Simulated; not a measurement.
# La2Hf4, a composed functional: a self-consistent calculation at fixed positions

Program: an electronic-structure code (development build), plane waves with its own PAW datasets. The cell is a known structure type with other elements put in, at an estimated volume. It was generated, and needn't be a real material.

## Input

Lengths are in Å, energies in eV and positions fractional. Keys for the starting density, mixing and convergence are left out.

```yaml
crystal:
  lattice:
    - [0.0, 4.086157, 4.086157]
    - [4.086157, 0.0, 4.086157]
    - [4.086157, 4.086157, 0.0]
  atoms:
    - { symbol: La, position: [0.0, 0.0, 0.0] }
    - { symbol: La, position: [0.25, 0.25, 0.25] }
    - { symbol: Hf, position: [0.625, 0.625, 0.625] }
    - { symbol: Hf, position: [0.125, 0.625, 0.625] }
    - { symbol: Hf, position: [0.625, 0.625, 0.125] }
    - { symbol: Hf, position: [0.625, 0.125, 0.625] }
kpoints:
  mp_grid: { grid: [2, 2, 2], shift: [0, 0, 0] }
magnetization:
  spin_polarized: false
scf:
  occupations: { method: fermi_dirac, width: 0.0352 }
hamiltonian:
  pseudopotentials: { kind: paw }
  xc:
    exchange: pbe
    correlation: pbe
    exx: { coeff: 0.177, omega: 0.245 }
basis:
  ecutwfc: 420
```

## Result

The hybrid ran on the mesh above. Its free energy and density were then corrected to a 4×4×4 mesh, by adding the change that a PBE run showed between the two meshes.

- Free energy: -75388.6232 eV per cell, -12564.7705 eV per atom (its zero depends on the PAW datasets)
- Valence electrons: 126
- k-points at the start of the run: 3
- Spin: not polarised

Electrons near each atom are the smooth valence density's integral over a sphere (radii in Å: La 1.40, Hf 1.40). The spheres may overlap, only waves up to 11 Å⁻¹ are summed, and the values aren't ionic charges.

| Atom | Electrons |
|---|---|
| La 1 | 8.43 |
| La 2 | 8.43 |
| Hf 3 | 24.30 |
| Hf 4 | 24.30 |
| Hf 5 | 24.30 |
| Hf 6 | 24.30 |

Long-wave Fourier components of the smooth valence density, as its integral over the cell times exp(-iG·r), in electrons:

| h k l | d, Å | Re | Im |
|---|---|---|---|
| 0 0 1 | 4.718 | -23.6 | 23.6 |
| 0 1 0 | 4.718 | -23.6 | 23.6 |
| 1 0 0 | 4.718 | -23.6 | 23.6 |
| 1 1 1 | 4.718 | -23.6 | -23.6 |
| 0 1 -1 | 2.889 | 7.54 | 0.00 |
| 1 0 -1 | 2.889 | 7.54 | 0.00 |
| 1 1 2 | 2.889 | 7.54 | 0.00 |
| 1 -1 0 | 2.889 | 7.54 | 0.00 |
| 1 2 1 | 2.889 | 7.54 | 0.00 |
| 2 1 1 | 2.889 | 7.54 | 0.00 |
| 0 1 2 | 2.464 | 23.8 | 23.8 |
| 0 2 1 | 2.464 | 23.8 | 23.8 |
| 1 0 2 | 2.464 | 23.8 | 23.8 |
| 1 1 -1 | 2.464 | 23.8 | -23.8 |

This state isn't known to be the ground state.
